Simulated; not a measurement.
# Au2CeSi2, PBE: a self-consistent calculation at fixed positions

Program: an electronic-structure code (development build), plane waves with its own PAW datasets. The cell is a known structure type with other elements put in, then strained and with its atoms displaced. It was generated, and needn't be a real material.

## Input

Lengths are in Å, energies in eV and positions fractional. Keys for the starting density, mixing and convergence are left out.

```yaml
crystal:
  lattice:
    - [-0.003114, 4.160901, -0.024786]
    - [4.195364, -0.003114, -0.003843]
    - [2.100729, 2.108591, -4.968737]
  atoms:
    - { symbol: Au, position: [0.718504, 0.243857, 0.529887] }
    - { symbol: Au, position: [0.257456, 0.74446, 0.491413] }
    - { symbol: Ce, position: [0.978421, 0.995837, 0.980671] }
    - { symbol: Si, position: [0.382325, 0.378525, 0.242645] }
    - { symbol: Si, position: [0.59818, 0.590248, 0.77904] }
kpoints:
  mp_grid: { grid: [5, 5, 4], shift: [0.5, 0.0, 0.0] }
magnetization:
  spin_polarized: false
scf:
  occupations: { method: fermi_dirac }
  lower_state_search: "off"
hamiltonian:
  pseudopotentials: { kind: paw }
  xc: pbe
basis:
  ecutwfc: 420
```

## Result

- Free energy: -34148.1486 eV per cell, -6829.6297 eV per atom (its zero depends on the PAW datasets)
- Energy extrapolated to zero smearing: -34148.0528 eV per cell
- Valence electrons: 58
- k-points at the start of the run: 51
- Spin: not polarised

Electrons near each atom are the smooth valence density's integral over a sphere (radii in Å: Au 1.40, Ce 1.40, Si 1.40). The spheres may overlap, only waves up to 11 Å⁻¹ are summed, and the values aren't ionic charges.

| Atom | Electrons |
|---|---|
| Au 1 | 18.25 |
| Au 2 | 18.23 |
| Ce 3 | 9.41 |
| Si 4 | 3.86 |
| Si 5 | 3.91 |

Long-wave Fourier components of the smooth valence density, as the integral over the cell of the density times exp(-iG·r), in electrons:

| h k l | d, Å | Re | Im |
|---|---|---|---|
| 0 0 1 | 4.954 | -22.3 | 3.05 |
| 0 1 1 | 3.866 | 7.13 | 0.79 |
| 0 1 0 | 3.861 | 3.61 | -0.12 |
| 1 0 1 | 3.853 | 3.64 | 1.70 |
| 1 0 0 | 3.820 | 0.10 | 0.45 |
| 1 -1 0 | 2.957 | -16.5 | -0.49 |
| 1 1 1 | 2.952 | -16.8 | 0.39 |
| 1 0 2 | 2.602 | 6.38 | 1.08 |
| 0 1 2 | 2.597 | -0.76 | 1.36 |
| 0 1 -1 | 2.593 | 1.51 | -0.49 |
| 1 0 -1 | 2.572 | 8.74 | 0.81 |
| 1 1 2 | 2.547 | 22.6 | 0.84 |
| 1 -1 1 | 2.547 | 23.1 | 0.17 |
| 1 -1 -1 | 2.531 | 22.3 | 1.99 |

This state isn't known to be the ground state. Spin polarisation was switched off, and a magnetic state may lie much lower.
